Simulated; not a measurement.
# N8, a composed functional: a self-consistent calculation at fixed positions

Program: an electronic-structure code (development build), plane waves with its own PAW datasets. The cell is strained, with displaced atoms. It was generated, and needn't be a real material.

## Input

Lengths are in Å, energies in eV and positions fractional. Keys for the starting density, mixing and convergence are left out.

```yaml
crystal:
  lattice:
    - [5.60863668, -0.03108038, 0.02039323]
    - [-0.03108038, 5.57588114, 0.0167925]
    - [0.02039323, 0.0167925, 5.64393773]
  atoms:
    - { symbol: "N", position: [0.05901094, 0.06963525, 0.0382418] }
    - { symbol: "N", position: [0.45297994, 0.95003187, 0.55076752] }
    - { symbol: "N", position: [0.54842503, 0.44535311, 0.93650388] }
    - { symbol: "N", position: [0.93951931, 0.55198228, 0.44081717] }
    - { symbol: "N", position: [0.93740867, 0.94499858, 0.94595956] }
    - { symbol: "N", position: [0.56696303, 0.0427145, 0.43120605] }
    - { symbol: "N", position: [0.45245208, 0.54466357, 0.05203723] }
    - { symbol: "N", position: [0.05857784, 0.43703128, 0.55992376] }
kpoints:
  mp_grid: { grid: [3, 3, 3], shift: [0.5, 0.0, 0.0] }
magnetization:
  spin_polarized: false
scf:
  occupations: { method: fermi_dirac }
  lower_state_search: "off"
hamiltonian:
  pseudopotentials: { kind: paw }
  xc: { exchange: { rpw86: 0.11, rpbe: 0.89 }, correlation: pbe }
basis:
  ecutwfc: 420
```

## Result

- Free energy: -3087.4523 eV per cell, -385.9315 eV per atom (its zero depends on the PAW datasets)
- Energy extrapolated to zero smearing: -3087.4523 eV per cell
- Valence electrons: 40
- k-points at the start of the run: 14
- Spin: not polarised

Electrons near each atom are the smooth valence density's integral over a sphere (radii in Å: N 1.02). The spheres may overlap, only waves up to 11 Å⁻¹ are summed, and the values aren't ionic charges.

| Atom | Electrons |
|---|---|
| N 1 | 5.52 |
| N 2 | 5.71 |
| N 3 | 5.89 |
| N 4 | 5.35 |
| N 5 | 5.52 |
| N 6 | 5.71 |
| N 7 | 5.88 |
| N 8 | 5.35 |

Long-wave Fourier components of the smooth valence density, as its integral over the cell times exp(-iG·r), in electrons:

| h k l | d, Å | Re | Im |
|---|---|---|---|
| 0 0 1 | 5.644 | 0.31 | 0.27 |
| 1 0 0 | 5.608 | -0.32 | 0.67 |
| 0 1 0 | 5.575 | -0.05 | -0.72 |
| 1 0 1 | 3.993 | 0.39 | 0.04 |
| 0 1 1 | 3.978 | -0.02 | -0.74 |
| 1 -1 0 | 3.976 | 0.64 | 1.05 |
| 1 0 -1 | 3.964 | -0.42 | -0.80 |
| 0 1 -1 | 3.954 | -0.48 | -0.29 |
| 1 1 0 | 3.932 | -0.59 | -0.04 |
| 1 -1 1 | 3.252 | 22.8 | 0.44 |
| 1 -1 -1 | 3.249 | 22.8 | -1.26 |
| 1 1 1 | 3.241 | 22.6 | 0.82 |
| 1 1 -1 | 3.212 | 22.2 | -0.61 |
| 0 0 2 | 2.822 | 18.4 | 1.31 |

This state isn't known to be the ground state.
